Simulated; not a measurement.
# Mg2Si2O6, r2SCAN: a self-consistent calculation at fixed positions

Program: an electronic-structure code (development build), plane waves with its own PAW datasets. The cell is strained, with displaced atoms. It was generated, and needn't be a real material. It carries a charge of -1 e.

## Input

Lengths are in Å, energies in eV and positions fractional. Keys for the starting density, mixing and convergence are left out.

```yaml
crystal:
  lattice:
    - [2.392072, 4.18672, -0.010741]
    - [-2.409108, 4.196557, -0.001603]
    - [-2.412162, 1.395316, 4.616269]
  atoms:
    - { symbol: Mg, position: [0.309086, 0.311993, 0.036655] }
    - { symbol: Mg, position: [0.624751, 0.683073, 0.9393] }
    - { symbol: Si, position: [0.182781, 0.648857, 0.482622] }
    - { symbol: Si, position: [0.880561, 0.296357, 0.53021] }
    - { symbol: O, position: [0.52188, 0.206758, 0.736849] }
    - { symbol: O, position: [0.164001, 0.894693, 0.688448] }
    - { symbol: O, position: [0.979908, 0.463347, 0.740061] }
    - { symbol: O, position: [0.472957, 0.719079, 0.339769] }
    - { symbol: O, position: [0.763184, 0.194859, 0.289353] }
    - { symbol: O, position: [0.01375, 0.492985, 0.308299] }
kpoints:
  mp_grid: { grid: [5, 5, 4], shift: [0.5, 0.0, 0.0] }
magnetization:
  spin_polarized: false
scf:
  occupations: { method: cold, width: 0.1222 }
  lower_state_search: "off"
hamiltonian:
  pseudopotentials: { kind: paw }
  xc: r2scan
total_charge: -1
basis:
  ecutwfc: 500
```

## Result

- Free energy: -8538.0507 eV per cell, -853.8051 eV per atom (its zero depends on the PAW datasets)
- Energy extrapolated to zero smearing: -8538.0491 eV per cell
- Valence electrons: 65
- k-points at the start of the run: 51
- Spin: not polarised

Electrons near each atom are the smooth valence density's integral over a sphere (radii in Å: Mg 1.40, Si 1.40, O 0.95). The spheres may overlap, only waves up to 11 Å⁻¹ are summed, and the values aren't ionic charges.

| Atom | Electrons |
|---|---|
| Mg 1 | 9.86 |
| Mg 2 | 9.73 |
| Si 3 | 5.90 |
| Si 4 | 8.27 |
| O 5 | 5.94 |
| O 6 | 6.12 |
| O 7 | 5.99 |
| O 8 | 5.99 |
| O 9 | 5.91 |
| O 10 | 6.11 |

Long-wave Fourier components of the smooth valence density, as the integral over the cell of the density times exp(-iG·r), in electrons:

| h k l | d, Å | Re | Im |
|---|---|---|---|
| 0 0 1 | 4.614 | 2.59 | 2.22 |
| 1 1 0 | 4.015 | -5.90 | -3.78 |
| 0 1 1 | 3.998 | -5.10 | 1.26 |
| 1 0 0 | 3.978 | -3.31 | -1.38 |
| 1 1 1 | 3.581 | -10.7 | -1.35 |
| 1 0 -1 | 3.572 | -11.8 | -0.90 |
| 0 1 0 | 3.571 | -11.0 | -3.26 |
| 1 1 -1 | 2.672 | -9.13 | 2.76 |
| 0 1 2 | 2.666 | -9.97 | -1.95 |
| 1 0 1 | 2.654 | -5.51 | -0.70 |
| 1 2 1 | 2.419 | 1.39 | 4.77 |
| 2 1 0 | 2.411 | 3.17 | 3.27 |
| 1 -1 -1 | 2.401 | 4.13 | -0.85 |
| 1 0 -2 | 2.309 | 0.77 | 0.48 |

This state isn't known to be the ground state.
